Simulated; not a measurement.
# Co2Cl4, PBE +U: a self-consistent calculation at fixed positions

Program: an electronic-structure code (development build), plane waves with its own PAW datasets. The cell is a crystal's, with a point defect. It was generated, and needn't be a real material.

## Input

Lengths are in Å, energies in eV and positions fractional. Keys for the starting density, mixing and convergence are left out.

```yaml
crystal:
  lattice:
    - [2.037471, -4.923497, -3.011765]
    - [-0.002218, 1.845141, -3.014131]
    - [5.124457, 3.378271, -0.000365]
  atoms:
    - { symbol: Co, position: [0.014746, 0.054526, 0.006208] }
    - { symbol: Cl, position: [0.504996, 0.508034, 0.011978] }
    - { symbol: Co, position: [0.116256, 0.633307, 0.739959] }
    - { symbol: Cl, position: [0.661343, 0.079572, 0.781522] }
    - { symbol: Cl, position: [0.365416, 0.891342, 0.259824] }
    - { symbol: Cl, position: [0.888734, 0.355358, 0.25128] }
  symmetry: { detect: false, time_reversal: true }
kpoints:
  mp_grid: { grid: [3, 5, 3], shift: [0.5, 0.5, 0.0] }
magnetization:
  spin_polarized: true
scf:
  occupations: { method: methfessel_paxton, width: 0.1684 }
  lower_state_search: "off"
hamiltonian:
  pseudopotentials: { kind: paw }
  xc: pbe
  hubbard: { projectors: atomic, sites: [{ species: Co, l: d, u_eff: 1.44 }] }
total_charge: -1
basis:
  ecutwfc: 420
```

## Result

- Free energy: -14559.4207 eV per cell, -2426.5701 eV per atom (its zero depends on the PAW datasets)
- Energy extrapolated to zero smearing: -14559.4227 eV per cell
- Valence electrons: 63
- k-points at the start of the run: 23
- Spin: collinear
- Total spin moment of the cell: about 3.8 μB

Electrons near each atom are the smooth valence density's integral over a sphere (radii in Å: Co 1.39, Cl 1.28). The spheres may overlap, only waves up to 11 Å⁻¹ are summed, and the values aren't ionic charges. The spin moments are the program's own, from other spheres that don't overlap.

| Atom | Electrons | Spin moment, μB |
|---|---|---|
| Co 1 | 16.50 | 1.97 |
| Cl 2 | 6.28 | -0.14 |
| Co 3 | 16.05 | 1.96 |
| Cl 4 | 6.25 | -0.05 |
| Cl 5 | 6.25 | -0.02 |
| Cl 6 | 6.30 | 0.04 |

Long-wave Fourier components of the smooth valence density, as its integral over the cell times exp(-iG·r), in electrons:

| h k l | d, Å | Re | Im |
|---|---|---|---|
| 1 0 0 | 6.030 | 18.7 | -7.24 |
| 0 0 1 | 5.792 | 21.0 | 8.41 |
| 1 0 -1 | 4.590 | 3.64 | -7.07 |
| 1 0 1 | 3.859 | 13.3 | 7.61 |
| 0 1 0 | 3.381 | 3.73 | 2.87 |
| 0 1 1 | 3.379 | 0.75 | -11.5 |
| 2 0 0 | 3.015 | 15.9 | -11.2 |
| 1 -1 -1 | 3.014 | 16.1 | 12.8 |
| 1 1 0 | 3.014 | 14.6 | 3.38 |
| 0 0 2 | 2.896 | -6.47 | -0.93 |
| 1 -1 0 | 2.889 | -6.41 | 3.72 |
| 1 1 1 | 2.886 | -7.94 | -6.16 |
| 2 0 -1 | 2.885 | -6.60 | -1.62 |
| 1 0 -2 | 2.806 | 2.69 | 7.15 |

This state isn't known to be the ground state.
